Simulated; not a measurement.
# Y2Au6, a composed functional: a self-consistent calculation at fixed positions

Program: an electronic-structure code (development build), plane waves with its own PAW datasets. The cell is a known structure type with other elements put in, at an estimated volume. It was generated, and needn't be a real material.

## Input

Lengths are in Å, energies in eV and positions fractional. Keys for the starting density, mixing and convergence are left out.

```yaml
crystal:
  lattice:
    - [6.049153, 0.0, 0.0]
    - [0.0, 4.957275, 0.0]
    - [0.0, 0.0, 5.077463]
  atoms:
    - { symbol: "Y", position: [0.0, 0.0, 0.655] }
    - { symbol: "Y", position: [0.5, 0.5, 0.345] }
    - { symbol: Au, position: [0.25, 0.0, 0.155] }
    - { symbol: Au, position: [0.75, 0.0, 0.155] }
    - { symbol: Au, position: [0.75, 0.5, 0.845] }
    - { symbol: Au, position: [0.25, 0.5, 0.845] }
    - { symbol: Au, position: [0.0, 0.5, 0.345] }
    - { symbol: Au, position: [0.5, 0.0, 0.655] }
kpoints:
  mp_grid: { grid: [2, 2, 2], shift: [0, 0, 0] }
magnetization:
  spin_polarized: false
scf:
  occupations: { method: fermi_dirac }
hamiltonian:
  pseudopotentials: { kind: paw }
  xc: { exchange: pbe, correlation: pbe, exx: { coeff: 0.213 } }
basis:
  ecutwfc: 420
```

## Result

The hybrid ran on the mesh above. Its free energy and density were then corrected to a 3×4×4 mesh, by adding the change that a PBE run showed between the two meshes.

- Free energy: -86603.1058 eV per cell, -10825.3882 eV per atom (its zero depends on the PAW datasets)
- Valence electrons: 136
- k-points at the start of the run: 8
- Spin: not polarised

Electrons near each atom are the smooth valence density's integral over a sphere (radii in Å: Y 1.40, Au 1.40). The spheres may overlap, only waves up to 11 Å⁻¹ are summed, and the values aren't ionic charges.

| Atom | Electrons |
|---|---|
| Y 1 | 8.91 |
| Y 2 | 8.91 |
| Au 3 | 17.93 |
| Au 4 | 17.93 |
| Au 5 | 17.93 |
| Au 6 | 17.93 |
| Au 7 | 17.92 |
| Au 8 | 17.92 |

Long-wave Fourier components of the smooth valence density, as its integral over the cell times exp(-iG·r), in electrons:

| h k l | d, Å | Re | Im |
|---|---|---|---|
| 0 0 1 | 5.077 | 8.74 | 0.00 |
| 1 0 1 | 3.889 | 0.00 | -12.2 |
| 1 0 -1 | 3.889 | 0.00 | 12.2 |
| 1 1 0 | 3.834 | -14.7 | 0.00 |
| 1 -1 0 | 3.834 | -14.7 | 0.00 |
| 0 1 1 | 3.547 | 0.00 | -11.9 |
| 0 1 -1 | 3.547 | 0.00 | 11.9 |
| 1 1 1 | 3.060 | 7.49 | 0.00 |
| 1 1 -1 | 3.060 | 7.49 | 0.00 |
| 1 -1 1 | 3.060 | 7.49 | 0.00 |
| 1 -1 -1 | 3.060 | 7.49 | 0.00 |
| 2 0 0 | 3.025 | -13.1 | 0.00 |
| 2 0 1 | 2.599 | -39.1 | 0.00 |
| 2 0 -1 | 2.599 | -39.1 | 0.00 |

This state isn't known to be the ground state.
